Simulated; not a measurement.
# Co2Si2Ce, r2SCAN: a self-consistent calculation at fixed positions

Program: an electronic-structure code (development build), plane waves with its own PAW datasets. The cell is a known structure type with other elements put in, then strained and with its atoms displaced. It was generated, and needn't be a real material.

## Input

Lengths are in Å, energies in eV and positions fractional. Keys for the starting density, mixing and convergence are left out.

```yaml
crystal:
  lattice:
    - [0.007905, 4.048055, 0.03336]
    - [4.083356, 0.007905, -0.040307]
    - [2.095397, 1.98679, -5.035024]
  atoms:
    - { symbol: Co, position: [0.729261, 0.248769, 0.493387] }
    - { symbol: Co, position: [0.254667, 0.732934, 0.505434] }
    - { symbol: Si, position: [0.324463, 0.396518, 0.225687] }
    - { symbol: Si, position: [0.638717, 0.621923, 0.769858] }
    - { symbol: Ce, position: [0.017435, 0.043556, 0.994561] }
kpoints:
  mp_grid: { grid: [5, 5, 4], shift: [0.5, 0.0, 0.0] }
magnetization:
  spin_polarized: false
scf:
  occupations: { method: fermi_dirac, width: 0.0453 }
  lower_state_search: standard
hamiltonian:
  pseudopotentials: { kind: paw }
  xc: r2scan
basis:
  ecutwfc: 500
```

## Result

- Free energy: -18133.0176 eV per cell, -3626.6035 eV per atom (its zero depends on the PAW datasets)
- Energy extrapolated to zero smearing: -18132.9997 eV per cell
- Valence electrons: 54
- k-points at the start of the run: 51
- Spin: not polarised

Electrons near each atom are the smooth valence density's integral over a sphere (radii in Å: Co 1.39, Si 1.40, Ce 1.40). The spheres may overlap, only waves up to 11 Å⁻¹ are summed, and the values aren't ionic charges.

| Atom | Electrons |
|---|---|
| Co 1 | 16.69 |
| Co 2 | 16.68 |
| Si 3 | 3.68 |
| Si 4 | 3.64 |
| Ce 5 | 9.33 |

Long-wave Fourier components of the smooth valence density, as its integral over the cell times exp(-iG·r), in electrons:

| h k l | d, Å | Re | Im |
|---|---|---|---|
| 0 0 1 | 5.030 | -21.3 | 0.18 |
| 0 1 1 | 3.809 | 3.75 | -1.40 |
| 1 0 0 | 3.777 | 2.06 | -1.06 |
| 0 1 0 | 3.757 | 1.89 | -1.65 |
| 1 0 1 | 3.734 | 6.27 | -0.74 |
| 1 1 1 | 2.880 | -18.8 | -4.05 |
| 1 -1 0 | 2.869 | -18.7 | 1.19 |
| 0 1 2 | 2.617 | 4.67 | -0.69 |
| 1 0 -1 | 2.603 | 5.27 | -0.35 |
| 0 1 -1 | 2.567 | 5.75 | -0.94 |
| 1 0 2 | 2.562 | -0.03 | -0.30 |
| 1 -1 -1 | 2.520 | 25.6 | 0.12 |
| 0 0 2 | 2.515 | 24.6 | 0.34 |
| 1 1 2 | 2.502 | 25.7 | 1.72 |

This state isn't known to be the ground state.
